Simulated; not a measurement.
# PbBr3Cs, a composed functional: a self-consistent calculation at fixed positions

Program: an electronic-structure code (development build), plane waves with its own PAW datasets. The cell is a known structure type with other elements put in, at an estimated volume. It was generated, and needn't be a real material.

## Input

Lengths are in Å, energies in eV and positions fractional. Keys for the starting density, mixing and convergence are left out.

```yaml
crystal:
  lattice:
    - [5.780358, 0.0, 0.0]
    - [0.0, 5.780358, 0.0]
    - [0.0, 0.0, 5.780358]
  atoms:
    - { symbol: Pb, position: [0.5, 0.5, 0.5] }
    - { symbol: Br, position: [0.0, 0.5, 0.5] }
    - { symbol: Br, position: [0.5, 0.0, 0.5] }
    - { symbol: Br, position: [0.5, 0.5, 0.0] }
    - { symbol: Cs, position: [0.0, 0.0, 0.0] }
kpoints:
  mp_grid: { grid: [2, 2, 2], shift: [0, 0, 0] }
magnetization:
  spin_polarized: false
scf:
  occupations: { method: cold, width: 0.0634 }
hamiltonian:
  pseudopotentials: { kind: paw }
  xc: { exchange: pbesol, correlation: pbesol, exx: { coeff: 0.294 } }
basis:
  ecutwfc: 420
```

## Result

The hybrid ran on the mesh above. Its free energy and density were then corrected to a 3×3×3 mesh, by adding the change that a PBEsol run showed between the two meshes.

- Free energy: -25693.1070 eV per cell, -5138.6214 eV per atom (its zero depends on the PAW datasets)
- Valence electrons: 44
- k-points at the start of the run: 4
- Spin: not polarised

Electrons near each atom are the smooth valence density's integral over a sphere (radii in Å: Pb 1.40, Br 1.40, Cs 1.40). The spheres may overlap, only waves up to 11 Å⁻¹ are summed, and the values aren't ionic charges.

| Atom | Electrons |
|---|---|
| Pb 1 | 11.88 |
| Br 2 | 6.10 |
| Br 3 | 6.10 |
| Br 4 | 6.10 |
| Cs 5 | 6.67 |

Long-wave Fourier components of the smooth valence density, as its integral over the cell times exp(-iG·r), in electrons:

| h k l | d, Å | Re | Im |
|---|---|---|---|
| 0 0 1 | 5.780 | -10.6 | 0.00 |
| 0 1 0 | 5.780 | -10.6 | 0.00 |
| 1 0 0 | 5.780 | -10.6 | 0.00 |
| 0 1 1 | 4.087 | 9.85 | 0.00 |
| 0 1 -1 | 4.087 | 9.85 | 0.00 |
| 1 0 1 | 4.087 | 9.85 | 0.00 |
| 1 0 -1 | 4.087 | 9.85 | 0.00 |
| 1 1 0 | 4.087 | 9.85 | 0.00 |
| 1 -1 0 | 4.087 | 9.85 | 0.00 |
| 1 1 1 | 3.337 | 5.73 | 0.00 |
| 1 1 -1 | 3.337 | 5.73 | 0.00 |
| 1 -1 1 | 3.337 | 5.73 | 0.00 |
| 1 -1 -1 | 3.337 | 5.73 | 0.00 |
| 0 0 2 | 2.890 | 18.0 | 0.00 |

This state isn't known to be the ground state.
